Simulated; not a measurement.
# C2B4Ni4Tb2, r2SCAN: a self-consistent calculation at fixed positions

Program: an electronic-structure code (development build), plane waves with its own PAW datasets. The cell is a crystal's, with a point defect. It was generated, and needn't be a real material.

## Input

Lengths are in Å, energies in eV and positions fractional. Keys for the starting density, mixing and convergence are left out.

```yaml
crystal:
  lattice:
    - [-0.005001, 7.134971, 0.003897]
    - [3.578933, -0.0025, -0.000833]
    - [1.789444, 1.779623, -5.250841]
  atoms:
    - { symbol: C, position: [0.002044, 0.997895, 0.994126] }
    - { symbol: C, position: [0.502252, 0.00363, 0.993765] }
    - { symbol: B, position: [0.079582, 0.135575, 0.709121] }
    - { symbol: B, position: [0.573502, 0.141614, 0.708648] }
    - { symbol: B, position: [0.427001, 0.860841, 0.282423] }
    - { symbol: Ni, position: [0.930423, 0.86435, 0.284297] }
    - { symbol: Tb, position: [0.251445, 0.502079, 0.001736] }
    - { symbol: Tb, position: [0.748973, 0.498536, 0.006271] }
    - { symbol: B, position: [0.374897, 0.259272, 0.495821] }
    - { symbol: Ni, position: [0.87486, 0.246062, 0.499309] }
    - { symbol: Ni, position: [0.125144, 0.743745, 0.502895] }
    - { symbol: Ni, position: [0.623444, 0.745351, 0.504196] }
kpoints:
  mp_grid: { grid: [3, 5, 4], shift: [0.5, 0.0, 0.0] }
magnetization:
  spin_polarized: false
scf:
  occupations: { method: fermi_dirac }
  lower_state_search: standard
hamiltonian:
  pseudopotentials: { kind: paw }
  xc: r2scan
basis:
  ecutwfc: 500
```

## Result

- Free energy: -44414.2966 eV per cell, -3701.1914 eV per atom (its zero depends on the PAW datasets)
- Energy extrapolated to zero smearing: -44414.1586 eV per cell
- Valence electrons: 130
- k-points at the start of the run: 31
- Spin: not polarised

Electrons near each atom are the smooth valence density's integral over a sphere (radii in Å: C 1.06, B 1.15, Ni 1.38, Tb 1.40). The spheres may overlap, only waves up to 11 Å⁻¹ are summed, and the values aren't ionic charges.

| Atom | Electrons |
|---|---|
| C 1 | 4.64 |
| C 2 | 4.24 |
| B 3 | 3.31 |
| B 4 | 3.30 |
| B 5 | 3.19 |
| Ni 6 | 19.58 |
| Tb 7 | 16.93 |
| Tb 8 | 16.93 |
| B 9 | 2.53 |
| Ni 10 | 18.36 |
| Ni 11 | 18.21 |
| Ni 12 | 18.18 |

Long-wave Fourier components of the smooth valence density, as its integral over the cell times exp(-iG·r), in electrons:

| h k l | d, Å | Re | Im |
|---|---|---|---|
| 1 0 0 | 6.758 | 22.8 | 16.0 |
| 0 0 1 | 5.251 | -18.2 | -13.6 |
| 1 0 1 | 4.995 | -6.56 | -23.4 |
| 1 0 -1 | 3.622 | -17.6 | 1.32 |
| 0 1 1 | 3.388 | -8.44 | -22.1 |
| 0 1 0 | 3.387 | -7.96 | 22.4 |
| 2 0 0 | 3.379 | -7.53 | -3.25 |
| 2 0 1 | 3.377 | -7.30 | 3.47 |
| 1 -1 0 | 3.164 | 2.59 | 4.14 |
| 1 1 1 | 3.161 | 1.91 | 2.52 |
| 1 -1 -1 | 2.912 | 11.1 | 2.59 |
| 1 1 0 | 2.909 | 12.7 | 3.37 |
| 1 0 2 | 2.765 | -2.96 | 8.48 |
| 0 0 2 | 2.626 | 49.4 | 2.86 |

This state isn't known to be the ground state.
